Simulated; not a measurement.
# Au3Ta, PBE: a self-consistent calculation at fixed positions

Program: an electronic-structure code (development build), plane waves with its own PAW datasets. The cell is a known structure type with other elements put in, then strained and with its atoms displaced. It was generated, and needn't be a real material.

## Input

Lengths are in Å, energies in eV and positions fractional. Keys for the starting density, mixing and convergence are left out.

```yaml
crystal:
  lattice:
    - [-0.001373, 4.12604, -0.007768]
    - [4.133365, -0.001373, 0.00485]
    - [2.061009, 2.07032, -4.250569]
  atoms:
    - { symbol: Au, position: [0.815662, 0.187417, 0.536627] }
    - { symbol: Au, position: [0.232631, 0.735881, 0.580161] }
    - { symbol: Ta, position: [0.989814, 0.99074, 0.007997] }
    - { symbol: Au, position: [0.510629, 0.538619, 0.068442] }
kpoints:
  mp_grid: { grid: [5, 5, 4], shift: [0.5, 0.0, 0.5] }
magnetization:
  spin_polarized: false
scf:
  occupations: { method: fermi_dirac, width: 0.141 }
  lower_state_search: "off"
hamiltonian:
  pseudopotentials: { kind: paw }
  xc: pbe
basis:
  ecutwfc: 420
```

## Result

- Free energy: -49379.0000 eV per cell, -12344.7500 eV per atom (its zero depends on the PAW datasets)
- Energy extrapolated to zero smearing: -49378.9129 eV per cell
- Valence electrons: 70
- k-points at the start of the run: 50
- Spin: not polarised

Electrons near each atom are the smooth valence density's integral over a sphere (radii in Å: Au 1.40, Ta 1.40). The spheres may overlap, only waves up to 11 Å⁻¹ are summed, and the values aren't ionic charges.

| Atom | Electrons |
|---|---|
| Au 1 | 18.04 |
| Au 2 | 18.02 |
| Ta 3 | 11.07 |
| Au 4 | 18.01 |

Long-wave Fourier components of the smooth valence density, as its integral over the cell times exp(-iG·r), in electrons:

| h k l | d, Å | Re | Im |
|---|---|---|---|
| 0 0 1 | 4.249 | -4.92 | 3.92 |
| 0 1 0 | 3.720 | -1.26 | 4.79 |
| 1 0 1 | 3.717 | -6.96 | 8.38 |
| 0 1 1 | 3.714 | -10.4 | 9.62 |
| 1 0 0 | 3.706 | 1.32 | 0.40 |
| 1 -1 0 | 2.921 | -1.88 | 10.0 |
| 1 1 1 | 2.919 | -7.32 | -0.93 |
| 1 -1 1 | 2.412 | 26.6 | -14.8 |
| 1 1 2 | 2.407 | 22.8 | -19.3 |
| 1 1 0 | 2.405 | 31.8 | -0.62 |
| 1 -1 -1 | 2.402 | 27.9 | 5.09 |
| 1 0 2 | 2.339 | -0.84 | 7.18 |
| 0 1 -1 | 2.339 | -4.38 | -1.28 |
| 0 1 2 | 2.334 | 7.08 | 4.32 |

This state isn't known to be the ground state.
